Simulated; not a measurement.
# Pt2Pb2, PBE: a self-consistent calculation at fixed positions

Program: an electronic-structure code (development build), plane waves with its own PAW datasets. The cell matches entry 1522617 of the Crystallography Open Database, at 1.037 times its volume per atom.

## Input

Lengths are in Å, energies in eV and positions fractional. Keys for the starting density, mixing and convergence are left out.

```yaml
crystal:
  lattice:
    - [4.301551, 0.0, 0.0]
    - [-2.150776, 3.725255, 0.0]
    - [0.0, 0.0, 5.522179]
  atoms:
    - { symbol: Pt, position: [0.3333, 0.6667, 0.25] }
    - { symbol: Pt, position: [0.6666, 0.3333, 0.75] }
    - { symbol: Pb, position: [0.0, 0.0, 0.0] }
    - { symbol: Pb, position: [0.0, 0.0, 0.5] }
kpoints:
  mp_grid: { grid: [5, 5, 3], shift: [0.0, 0.0, 0.0] }
magnetization:
  spin_polarized: false
scf:
  occupations: { method: fermi_dirac }
  lower_state_search: "off"
hamiltonian:
  pseudopotentials: { kind: paw }
  xc: pbe
basis:
  ecutwfc: 420
```

## Result

- Free energy: -48857.2321 eV per cell, -12214.3080 eV per atom (its zero depends on the PAW datasets)
- Energy extrapolated to zero smearing: -48857.2088 eV per cell
- Valence electrons: 64
- k-points at the start of the run: 18
- Spin: not polarised

Electrons near each atom are the smooth valence density's integral over a sphere (radii in Å: Pt 1.40, Pb 1.40). The spheres may overlap, only waves up to 11 Å⁻¹ are summed, and the values aren't ionic charges.

| Atom | Electrons |
|---|---|
| Pt 1 | 16.95 |
| Pt 2 | 16.95 |
| Pb 3 | 12.23 |
| Pb 4 | 12.23 |

Long-wave Fourier components of the smooth valence density, as its integral over the cell times exp(-iG·r), in electrons:

| h k l | d, Å | Re | Im |
|---|---|---|---|
| 0 1 0 | 3.725 | 5.17 | 0.00 |
| 1 0 0 | 3.725 | 5.16 | 0.00 |
| 1 -1 0 | 3.725 | 5.16 | 0.00 |
| 0 1 1 | 3.088 | 19.3 | 0.00 |
| 0 1 -1 | 3.088 | -19.3 | 0.00 |
| 1 0 1 | 3.088 | -19.3 | -0.01 |
| 1 0 -1 | 3.088 | 19.3 | 0.01 |
| 1 -1 1 | 3.088 | 19.3 | 0.01 |
| 1 -1 -1 | 3.088 | -19.3 | -0.01 |
| 0 0 2 | 2.761 | -6.42 | 0.00 |
| 0 1 2 | 2.218 | 17.7 | 0.00 |
| 0 1 -2 | 2.218 | 17.7 | 0.00 |
| 1 0 2 | 2.218 | 17.7 | 0.00 |
| 1 0 -2 | 2.218 | 17.7 | 0.00 |

This state isn't known to be the ground state.
